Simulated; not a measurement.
# Li6Ge4N4, r2SCAN: a self-consistent calculation at fixed positions

Program: an electronic-structure code (development build), plane waves with its own PAW datasets. The cell is a known structure type with other elements put in, at an estimated volume. It was generated, and needn't be a real material.

## Input

Lengths are in Å, energies in eV and positions fractional. Keys for the starting density, mixing and convergence are left out.

```yaml
crystal:
  lattice:
    - [7.570203, 0.0, 0.0]
    - [0.0, 3.25455, 0.0]
    - [-3.084137, 0.0, 7.475274]
  atoms:
    - { symbol: Li, position: [0.3165, 0.25, 0.9442] }
    - { symbol: Li, position: [0.6835, 0.75, 0.0558] }
    - { symbol: Li, position: [0.5202, 0.25, 0.6701] }
    - { symbol: Li, position: [0.4798, 0.75, 0.3299] }
    - { symbol: Li, position: [0.1175, 0.25, 0.3522] }
    - { symbol: Li, position: [0.8825, 0.75, 0.6478] }
    - { symbol: Ge, position: [0.758, 0.25, 0.3485] }
    - { symbol: Ge, position: [0.242, 0.75, 0.6515] }
    - { symbol: Ge, position: [0.9155, 0.25, 0.9441] }
    - { symbol: Ge, position: [0.0845, 0.75, 0.0559] }
    - { symbol: "N", position: [0.6804, 0.25, 0.5108] }
    - { symbol: "N", position: [0.3196, 0.75, 0.4892] }
    - { symbol: "N", position: [0.5733, 0.25, 0.1784] }
    - { symbol: "N", position: [0.4267, 0.75, 0.8216] }
kpoints:
  mp_grid: { grid: [3, 6, 3], shift: [0.0, 0.5, 0.0] }
magnetization:
  spin_polarized: false
scf:
  occupations: { method: gaussian, width: 0.0108 }
  lower_state_search: "off"
hamiltonian:
  pseudopotentials: { kind: paw }
  xc: r2scan
basis:
  ecutwfc: 500
```

## Result

- Free energy: -19975.3057 eV per cell, -1426.8075 eV per atom (its zero depends on the PAW datasets)
- Energy extrapolated to zero smearing: -19975.3054 eV per cell
- Valence electrons: 94
- k-points at the start of the run: 15
- Spin: not polarised

Electrons near each atom are the smooth valence density's integral over a sphere (radii in Å: Li 1.40, Ge 1.40, N 1.02). The spheres may overlap, only waves up to 11 Å⁻¹ are summed, and the values aren't ionic charges.

| Atom | Electrons |
|---|---|
| Li 1 | 2.95 |
| Li 2 | 2.95 |
| Li 3 | 3.00 |
| Li 4 | 3.00 |
| Li 5 | 2.83 |
| Li 6 | 2.83 |
| Ge 7 | 15.04 |
| Ge 8 | 15.04 |
| Ge 9 | 13.70 |
| Ge 10 | 13.70 |
| N 11 | 4.98 |
| N 12 | 4.98 |
| N 13 | 5.13 |
| N 14 | 5.13 |

Long-wave Fourier components of the smooth valence density, as its integral over the cell times exp(-iG·r), in electrons:

| h k l | d, Å | Re | Im |
|---|---|---|---|
| 0 0 1 | 7.475 | 3.24 | 0.00 |
| 1 0 0 | 6.998 | 7.37 | 0.00 |
| 1 0 -1 | 6.491 | 0.81 | 0.00 |
| 1 0 1 | 4.348 | 32.5 | 0.00 |
| 1 0 -2 | 3.989 | 33.7 | 0.00 |
| 2 0 -1 | 3.769 | 38.6 | 0.00 |
| 0 0 2 | 3.738 | 12.5 | 0.00 |
| 2 0 0 | 3.499 | -8.91 | 0.00 |
| 2 0 -2 | 3.245 | 20.5 | 0.00 |
| 0 1 1 | 2.984 | -13.2 | 0.00 |
| 0 1 -1 | 2.984 | 13.2 | 0.00 |
| 1 1 0 | 2.951 | 32.7 | 0.00 |
| 1 -1 0 | 2.951 | -32.7 | 0.00 |
| 1 1 -1 | 2.909 | -12.9 | 0.00 |

This state isn't known to be the ground state.
